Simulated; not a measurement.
# SrCoO3, RPBE +U with spin-orbit coupling: a self-consistent calculation at fixed positions

Program: an electronic-structure code (development build), plane waves with its own PAW datasets. The cell matches entry 1551939 of the Crystallography Open Database, at 0.994 times its volume per atom.

## Input

Lengths are in Å, energies in eV and positions fractional. Keys for the starting density, mixing and convergence are left out.

```yaml
crystal:
  lattice:
    - [3.820733, 0.0, 0.0]
    - [0.0, 3.820733, 0.0]
    - [0.0, 0.0, 3.820733]
  atoms:
    - { symbol: Sr, position: [0.0, 0.0, 0.0] }
    - { symbol: Co, position: [0.5, 0.5, 0.5], spin: 3, spin_axis: [1.0, 0.0, 0.0] }
    - { symbol: O, position: [0.5, 0.5, 0.0] }
    - { symbol: O, position: [0.0, 0.5, 0.5] }
    - { symbol: O, position: [0.5, 0.0, 0.5] }
kpoints:
  mp_grid: { grid: [5, 5, 5], shift: [0.0, 0.0, 0.0] }
magnetization:
  noncollinear: true
  spin_orbit: true
scf:
  occupations: { method: fermi_dirac }
hamiltonian:
  pseudopotentials: { kind: paw_fr }
  xc: rpbe
  hubbard:
    projectors: all-electron-ortho-atomic
    sites: [{ species: Co, l: d, u_eff: 3.38 }]
basis:
  ecutwfc: 420
```

## Result

- Free energy: -10388.9642 eV per cell, -2077.7928 eV per atom (its zero depends on the PAW datasets)
- Energy extrapolated to zero smearing: -10388.9174 eV per cell
- Valence electrons: 45
- k-points at the start of the run: 125 (the crystal's symmetry wasn't imposed)
- Spin: spinor wavefunctions
- Total spin moment of the cell: about (2.0, 0.0, 0.0) μB

Electrons near each atom are the smooth valence density's integral over a sphere (radii in Å: Sr 1.40, Co 1.39, O 0.95). The spheres may overlap, only waves up to 11 Å⁻¹ are summed, and the values aren't ionic charges. The spin moments are the program's own, under a smooth weight round each atom that overlaps its neighbours', so an atom can show some of a neighbour's spin and they needn't add up to the total.

| Atom | Electrons | Spin moment (x, y, z), μB |
|---|---|---|
| Sr 1 | 8.11 | 0.01, 0.00, 0.00 |
| Co 2 | 17.65 | 1.85, 0.00, 0.00 |
| O 3 | 5.66 | 0.20, 0.00, 0.00 |
| O 4 | 5.66 | 0.18, 0.00, 0.00 |
| O 5 | 5.66 | 0.20, 0.00, 0.00 |

Eigenvalues of the Hubbard occupation matrices (spin and orbital together):

- Co 2 3d: 0.21 0.28 0.29 0.76 0.77 0.83 0.97 1.00 1.00 1.00

Long-wave Fourier components of the smooth valence density, as its integral over the cell times exp(-iG·r), in electrons:

| h k l | d, Å | Re | Im |
|---|---|---|---|
| 0 0 1 | 3.821 | -12.7 | 0.00 |
| 0 1 0 | 3.821 | -12.7 | 0.00 |
| 1 0 0 | 3.821 | -12.7 | 0.00 |
| 0 1 1 | 2.702 | 11.6 | 0.00 |
| 0 1 -1 | 2.702 | 11.5 | 0.00 |
| 1 0 1 | 2.702 | 11.6 | 0.00 |
| 1 0 -1 | 2.702 | 11.6 | 0.00 |
| 1 1 0 | 2.702 | 11.6 | 0.00 |
| 1 -1 0 | 2.702 | 11.6 | 0.00 |
| 1 1 1 | 2.206 | 2.86 | 0.00 |
| 1 1 -1 | 2.206 | 2.89 | 0.00 |
| 1 -1 1 | 2.206 | 2.89 | 0.00 |
| 1 -1 -1 | 2.206 | 2.86 | 0.00 |
| 0 0 2 | 1.910 | 19.6 | 0.00 |

This state isn't known to be the ground state.
